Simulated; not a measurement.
# P2Fe2Re, r2SCAN: a self-consistent calculation at fixed positions

Program: an electronic-structure code (development build), plane waves with its own PAW datasets. The cell is a known structure type with other elements put in, then strained and with its atoms displaced. It was generated, and needn't be a real material.

## Input

Lengths are in Å, energies in eV and positions fractional. Keys for the starting density, mixing and convergence are left out.

```yaml
crystal:
  lattice:
    - [-0.014529, 3.68892, 0.070642]
    - [3.760043, -0.014529, -0.05828]
    - [1.948233, 1.745709, -4.718351]
  atoms:
    - { symbol: P, position: [0.348584, 0.398008, 0.250133] }
    - { symbol: P, position: [0.680205, 0.641706, 0.696325] }
    - { symbol: Fe, position: [0.73641, 0.256467, 0.501322], spin: 4.0 }
    - { symbol: Fe, position: [0.235146, 0.756086, 0.512482], spin: 4.0 }
    - { symbol: Re, position: [0.012488, 0.008825, 0.029492], spin: 2.0 }
kpoints:
  mp_grid: { grid: [5, 5, 4], shift: [0.0, 0.0, 0.0] }
magnetization:
  spin_polarized: true
scf:
  occupations: { method: fermi_dirac, width: 0.012 }
hamiltonian:
  pseudopotentials: { kind: paw }
  xc: r2scan
basis:
  ecutwfc: 500
```

## Result

- Free energy: -21368.7296 eV per cell, -4273.7459 eV per atom (its zero depends on the PAW datasets)
- Energy extrapolated to zero smearing: -21368.7291 eV per cell
- Valence electrons: 57
- k-points at the start of the run: 51
- Spin: collinear
- Total spin moment of the cell: about 3.0 μB

Electrons near each atom are the smooth valence density's integral over a sphere (radii in Å: P 1.39, Fe 1.40, Re 1.40). The spheres may overlap, only waves up to 11 Å⁻¹ are summed, and the values aren't ionic charges. The spin moments are the program's own, from other spheres that don't overlap.

| Atom | Electrons | Spin moment, μB |
|---|---|---|
| P 1 | 5.20 | -0.04 |
| P 2 | 5.88 | -0.03 |
| Fe 3 | 16.82 | 0.61 |
| Fe 4 | 16.89 | 0.68 |
| Re 5 | 13.28 | 1.55 |

Long-wave Fourier components of the smooth valence density, as its integral over the cell times exp(-iG·r), in electrons:

| h k l | d, Å | Re | Im |
|---|---|---|---|
| 0 0 1 | 4.720 | -17.5 | -1.11 |
| 0 1 1 | 3.530 | 5.81 | -2.35 |
| 1 0 0 | 3.480 | 7.25 | -0.54 |
| 0 1 0 | 3.455 | 6.09 | -0.09 |
| 1 0 1 | 3.390 | 6.29 | -2.69 |
| 1 -1 0 | 2.641 | -11.7 | -2.87 |
| 1 1 1 | 2.623 | -12.1 | -2.50 |
| 0 1 2 | 2.451 | 9.05 | -2.44 |
| 1 0 -1 | 2.440 | 7.34 | 0.07 |
| 0 1 -1 | 2.377 | 8.24 | 0.39 |
| 0 0 2 | 2.360 | 23.6 | -4.55 |
| 1 -1 -1 | 2.355 | 24.3 | 4.46 |
| 1 0 2 | 2.349 | 5.42 | -2.35 |
| 1 1 0 | 2.298 | 24.4 | 0.28 |

This state isn't known to be the ground state.
